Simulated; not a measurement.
# K2Br2F8, a composed functional: a self-consistent calculation at fixed positions

Program: an electronic-structure code (development build), plane waves with its own PAW datasets. The cell matches entry 2310667 of the Crystallography Open Database, at 0.971 times its volume per atom.

## Input

Lengths are in Å, energies in eV and positions fractional. Keys for the starting density, mixing and convergence are left out.

```yaml
crystal:
  lattice:
    - [-3.05717065, 3.05717065, 5.49785645]
    - [3.05717065, -3.05717065, 5.49785645]
    - [3.05717065, 3.05717065, -5.49785645]
  atoms:
    - { symbol: K, position: [0.0, 0.0, 0.0] }
    - { symbol: K, position: [0.5, 0.5, 0.0] }
    - { symbol: Br, position: [0.75, 0.25, 0.5] }
    - { symbol: Br, position: [0.25, 0.75, 0.5] }
    - { symbol: F, position: [0.808, 0.308, 0.822] }
    - { symbol: F, position: [0.308, 0.486, 0.5] }
    - { symbol: F, position: [0.486, 0.986, 0.178] }
    - { symbol: F, position: [0.986, 0.808, 0.5] }
    - { symbol: F, position: [0.692, 0.514, 0.5] }
    - { symbol: F, position: [0.192, 0.692, 0.178] }
    - { symbol: F, position: [0.014, 0.192, 0.5] }
    - { symbol: F, position: [0.514, 0.014, 0.822] }
kpoints:
  mp_grid: { grid: [4, 4, 4], shift: [0.5, 0.5, 0.5] }
magnetization:
  spin_polarized: false
scf:
  occupations: { method: fermi_dirac }
  lower_state_search: "off"
hamiltonian:
  pseudopotentials: { kind: paw }
  xc: { exchange: rpbe, correlation: lda }
basis:
  ecutwfc: 420
```

## Result

- Free energy: -15325.9028 eV per cell, -1277.1586 eV per atom (its zero depends on the PAW datasets)
- Energy extrapolated to zero smearing: -15325.6872 eV per cell
- Valence electrons: 88
- k-points at the start of the run: 11
- Spin: not polarised

Electrons near each atom are the smooth valence density's integral over a sphere (radii in Å: K 1.40, Br 1.40, F 0.96). The spheres may overlap, only waves up to 11 Å⁻¹ are summed, and the values aren't ionic charges.

| Atom | Electrons |
|---|---|
| K 1 | 7.82 |
| K 2 | 7.82 |
| Br 3 | 7.56 |
| Br 4 | 7.56 |
| F 5 | 6.76 |
| F 6 | 6.76 |
| F 7 | 6.76 |
| F 8 | 6.76 |
| F 9 | 6.76 |
| F 10 | 6.76 |
| F 11 | 6.76 |
| F 12 | 6.76 |

Long-wave Fourier components of the smooth valence density, as its integral over the cell times exp(-iG·r), in electrons:

| h k l | d, Å | Re | Im |
|---|---|---|---|
| 1 1 -1 | 5.498 | -9.95 | 0.00 |
| 0 0 1 | 4.324 | -9.38 | 0.00 |
| 1 -1 0 | 4.324 | -9.38 | 0.00 |
| 0 2 -1 | 3.398 | 21.1 | 0.00 |
| 1 1 0 | 3.398 | 21.1 | 0.00 |
| 1 1 -2 | 3.398 | 21.1 | 0.00 |
| 2 0 -1 | 3.398 | 21.1 | 0.00 |
| 1 -1 1 | 3.057 | -3.86 | 0.00 |
| 1 -1 -1 | 3.057 | -3.86 | 0.00 |
| 2 2 -2 | 2.749 | -21.6 | 0.00 |
| 0 2 0 | 2.672 | 9.93 | 0.00 |
| 0 2 -2 | 2.672 | 9.93 | 0.00 |
| 2 0 0 | 2.672 | 9.93 | 0.00 |
| 2 0 -2 | 2.672 | 9.93 | 0.00 |

This state isn't known to be the ground state.
